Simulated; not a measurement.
# V, r2SCAN: a self-consistent calculation at fixed positions

Program: an electronic-structure code (development build), plane waves with its own PAW datasets. The system is an isolated atom, molecule or cluster in a periodic box.

## Input

Lengths are in Å, energies in eV and positions fractional. Keys for the starting density, mixing and convergence are left out.

```yaml
crystal:
  lattice:
    - [11.990538, 0.0, 0.0]
    - [0.0, 10.9612, 0.0]
    - [0.0, 0.0, 10.147136]
  atoms:
    - { symbol: V, position: [0.899645, 0.872434, 0.525583] }
kpoints:
  mp_grid: { grid: [1, 1, 1], shift: [0.0, 0.0, 0.0] }
magnetization:
  spin_polarized: false
scf:
  occupations: { method: fermi_dirac, width: 0.0459 }
  lower_state_search: "off"
hamiltonian:
  pseudopotentials: { kind: paw }
  xc: r2scan
basis:
  ecutwfc: 500
```

## Result

- Free energy: -2909.0208 eV per cell, -2909.0208 eV per atom (its zero depends on the PAW datasets)
- Energy extrapolated to zero smearing: -2908.9588 eV per cell
- Valence electrons: 13
- k-points at the start of the run: 1
- Spin: not polarised

Electrons near each atom are the smooth valence density's integral over a sphere (radii in Å: V 1.40). The spheres may overlap, only waves up to 11 Å⁻¹ are summed, and the values aren't ionic charges.

| Atom | Electrons |
|---|---|
| V 1 | 11.42 |

Long-wave Fourier components of the smooth valence density, as its integral over the cell times exp(-iG·r), in electrons:

| h k l | d, Å | Re | Im |
|---|---|---|---|
| 1 0 0 | 11.991 | 10.1 | 7.36 |
| 0 1 0 | 10.961 | 8.62 | 8.90 |
| 0 0 1 | 10.147 | -12.1 | 1.97 |
| 1 1 0 | 8.090 | 1.65 | 11.8 |
| 1 -1 0 | 8.090 | 11.7 | -2.03 |
| 1 0 1 | 7.746 | -10.6 | -5.36 |
| 1 0 -1 | 7.746 | -8.32 | -8.42 |
| 0 1 1 | 7.446 | -9.42 | -7.03 |
| 0 1 -1 | 7.446 | -6.71 | -9.64 |
| 1 1 1 | 6.326 | -3.35 | -10.8 |
| 1 1 -1 | 6.326 | 0.25 | -11.4 |
| 1 -1 1 | 6.326 | -10.7 | 3.70 |
| 1 -1 -1 | 6.326 | -11.4 | 0.12 |
| 2 0 0 | 5.995 | 3.42 | 10.7 |

This state isn't known to be the ground state.
